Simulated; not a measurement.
# Ge2CaTl2, HSE06: a self-consistent calculation at fixed positions

Program: an electronic-structure code (development build), plane waves with its own PAW datasets. The cell is a known structure type with other elements put in, then strained and with its atoms displaced. It was generated, and needn't be a real material.

## Input

Lengths are in Å, energies in eV and positions fractional. Keys for the starting density, mixing and convergence are left out.

```yaml
crystal:
  lattice:
    - [-0.117452, 4.521367, 0.013565]
    - [4.429314, -0.117452, -0.020088]
    - [2.181816, 2.184477, -6.013652]
  atoms:
    - { symbol: Ge, position: [0.392704, 0.354634, 0.256436] }
    - { symbol: Ge, position: [0.606232, 0.635537, 0.773532] }
    - { symbol: Ca, position: [0.012351, 0.025358, 0.005796] }
    - { symbol: Tl, position: [0.779413, 0.260221, 0.506619] }
    - { symbol: Tl, position: [0.262187, 0.766139, 0.496833] }
kpoints:
  mp_grid: { grid: [3, 3, 2], shift: [0, 0, 0] }
magnetization:
  spin_polarized: false
scf:
  occupations: { method: gaussian, width: 0.0157 }
hamiltonian:
  pseudopotentials: { kind: paw }
  xc: hse06
basis:
  ecutwfc: 420
```

## Result

The hybrid ran on the mesh above. Its free energy and density were then corrected to a 4×4×3 mesh, by adding the change that a PBE run showed between the two meshes.

- Free energy: -33303.4113 eV per cell, -6660.6823 eV per atom (its zero depends on the PAW datasets)
- Valence electrons: 64
- k-points at the start of the run: 10
- Spin: not polarised

Electrons near each atom are the smooth valence density's integral over a sphere (radii in Å: Ge 1.40, Ca 1.40, Tl 1.40). The spheres may overlap, only waves up to 11 Å⁻¹ are summed, and the values aren't ionic charges.

| Atom | Electrons |
|---|---|
| Ge 1 | 13.00 |
| Ge 2 | 12.88 |
| Ca 3 | 8.26 |
| Tl 4 | 11.51 |
| Tl 5 | 11.52 |

Long-wave Fourier components of the smooth valence density, as its integral over the cell times exp(-iG·r), in electrons:

| h k l | d, Å | Re | Im |
|---|---|---|---|
| 0 0 1 | 6.010 | -12.2 | -0.18 |
| 1 0 0 | 4.236 | -9.93 | -0.74 |
| 1 0 1 | 4.220 | -9.66 | 0.79 |
| 0 1 1 | 4.164 | -11.2 | -0.22 |
| 0 1 0 | 4.141 | -7.29 | -1.59 |
| 1 -1 0 | 3.247 | 10.7 | 0.66 |
| 1 1 1 | 3.081 | 11.0 | 0.48 |
| 1 0 -1 | 3.006 | 16.4 | 0.88 |
| 0 0 2 | 3.005 | 0.41 | 2.92 |
| 1 0 2 | 2.989 | 20.5 | -3.59 |
| 0 1 2 | 2.983 | 15.2 | -2.88 |
| 0 1 -1 | 2.957 | 18.8 | 1.13 |
| 1 -1 -1 | 2.869 | 23.4 | 0.48 |
| 1 -1 1 | 2.845 | 15.3 | -0.16 |

This state isn't known to be the ground state.
